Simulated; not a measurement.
# Zr4H2Se2, PBE: a self-consistent calculation at fixed positions

Program: an electronic-structure code (development build), plane waves with its own PAW datasets. The cell is a known structure type with other elements put in, at an estimated volume. It was generated, and needn't be a real material.

## Input

Lengths are in Å, energies in eV and positions fractional. Keys for the starting density, mixing and convergence are left out.

```yaml
crystal:
  lattice:
    - [1.749342, 3.029948, 0.0]
    - [-1.749342, 3.029948, 0.0]
    - [0.0, 0.0, 12.47617]
  atoms:
    - { symbol: Zr, position: [0.33333, 0.33334, 0.099] }
    - { symbol: Zr, position: [0.66666, 0.66667, 0.599] }
    - { symbol: Zr, position: [0.33333, 0.33334, 0.401] }
    - { symbol: Zr, position: [0.66667, 0.66667, 0.901] }
    - { symbol: H, position: [0.0, 0.0, 0.0] }
    - { symbol: H, position: [0.0, 0.0, 0.5] }
    - { symbol: Se, position: [0.66667, 0.66666, 0.25] }
    - { symbol: Se, position: [0.33334, 0.33333, 0.75] }
kpoints:
  mp_grid: { grid: [6, 6, 2], shift: [0.0, 0.0, 0.5] }
magnetization:
  spin_polarized: false
scf:
  occupations: { method: fermi_dirac }
  lower_state_search: "off"
hamiltonian:
  pseudopotentials: { kind: paw }
  xc: pbe
basis:
  ecutwfc: 420
```

## Result

- Free energy: -27711.5288 eV per cell, -3463.9411 eV per atom (its zero depends on the PAW datasets)
- Energy extrapolated to zero smearing: -27711.4261 eV per cell
- Valence electrons: 82
- k-points at the start of the run: 7
- Spin: not polarised

Electrons near each atom are the smooth valence density's integral over a sphere (radii in Å: Zr 1.40, H 0.66, Se 1.40). The spheres may overlap, only waves up to 11 Å⁻¹ are summed, and the values aren't ionic charges.

| Atom | Electrons |
|---|---|
| Zr 1 | 10.03 |
| Zr 2 | 10.03 |
| Zr 3 | 10.03 |
| Zr 4 | 10.03 |
| H 5 | 0.62 |
| H 6 | 0.62 |
| Se 7 | 15.30 |
| Se 8 | 15.30 |

Long-wave Fourier components of the smooth valence density, as its integral over the cell times exp(-iG·r), in electrons:

| h k l | d, Å | Re | Im |
|---|---|---|---|
| 0 0 2 | 6.238 | -14.3 | 0.00 |
| 0 0 4 | 3.119 | 4.24 | 0.00 |
| 0 1 0 | 3.030 | -21.7 | 0.00 |
| 1 0 0 | 3.030 | -21.7 | 0.00 |
| 1 1 0 | 3.030 | -21.7 | 0.00 |
| 0 1 1 | 2.944 | 7.00 | 0.00 |
| 0 1 -1 | 2.944 | -7.00 | 0.00 |
| 1 0 1 | 2.944 | 7.00 | 0.00 |
| 1 0 -1 | 2.944 | -7.00 | 0.00 |
| 1 1 1 | 2.944 | -7.00 | 0.00 |
| 1 1 -1 | 2.944 | 7.00 | 0.00 |
| 0 1 2 | 2.725 | 7.94 | 0.00 |
| 0 1 -2 | 2.725 | 7.94 | 0.00 |
| 1 0 2 | 2.725 | 7.94 | 0.00 |

This state isn't known to be the ground state.
